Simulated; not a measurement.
# Li2AgPb, a composed functional: a self-consistent calculation at fixed positions

Program: an electronic-structure code (development build), plane waves with its own PAW datasets. The cell is a known structure type with other elements put in, then strained and with its atoms displaced. It was generated, and needn't be a real material.

## Input

Lengths are in Å, energies in eV and positions fractional. Keys for the starting density, mixing and convergence are left out.

```yaml
crystal:
  lattice:
    - [0.037411, 3.520726, 3.46158]
    - [3.708763, -0.02299, 3.521982]
    - [3.666502, 3.538867, 0.019271]
  atoms:
    - { symbol: Li, position: [0.446612, 0.508061, 0.436321] }
    - { symbol: Ag, position: [0.739051, 0.75461, 0.810095] }
    - { symbol: Pb, position: [0.085893, 0.938311, 0.989726] }
    - { symbol: Li, position: [0.244244, 0.193887, 0.273463] }
kpoints:
  mp_grid: { grid: [5, 4, 5], shift: [0.5, 0.5, 0.0] }
magnetization:
  spin_polarized: false
scf:
  occupations: { method: cold, width: 0.0554 }
  lower_state_search: "off"
hamiltonian:
  pseudopotentials: { kind: paw }
  xc: { exchange: rpw86, correlation: vwn5 }
basis:
  ecutwfc: 420
```

## Result

- Free energy: -20196.9905 eV per cell, -5049.2476 eV per atom (its zero depends on the PAW datasets)
- Energy extrapolated to zero smearing: -20196.9904 eV per cell
- Valence electrons: 39
- k-points at the start of the run: 50
- Spin: not polarised

Electrons near each atom are the smooth valence density's integral over a sphere (radii in Å: Li 1.40, Ag 1.40, Pb 1.40). The spheres may overlap, only waves up to 11 Å⁻¹ are summed, and the values aren't ionic charges.

| Atom | Electrons |
|---|---|
| Li 1 | 2.54 |
| Ag 2 | 18.09 |
| Pb 3 | 12.13 |
| Li 4 | 2.48 |

Long-wave Fourier components of the smooth valence density, as the integral over the cell of the density times exp(-iG·r), in electrons:

| h k l | d, Å | Re | Im |
|---|---|---|---|
| 0 1 0 | 4.161 | 8.19 | 17.1 |
| 1 1 1 | 4.124 | 2.60 | -14.5 |
| 0 0 1 | 4.097 | 13.1 | 11.7 |
| 1 0 0 | 4.067 | 5.42 | 7.23 |
| 0 1 1 | 3.668 | -5.13 | 9.91 |
| 1 0 1 | 3.541 | -6.16 | 1.89 |
| 1 1 0 | 3.481 | -5.32 | -2.07 |
| 1 2 1 | 2.554 | 18.9 | -0.22 |
| 1 -1 0 | 2.549 | 17.8 | -3.69 |
| 1 1 2 | 2.546 | 16.8 | -5.73 |
| 1 0 -1 | 2.498 | 17.9 | 1.51 |
| 0 1 -1 | 2.497 | 18.7 | 5.65 |
| 2 1 1 | 2.468 | 17.5 | -4.38 |
| 0 2 1 | 2.211 | -3.02 | -4.00 |

This state isn't known to be the ground state.
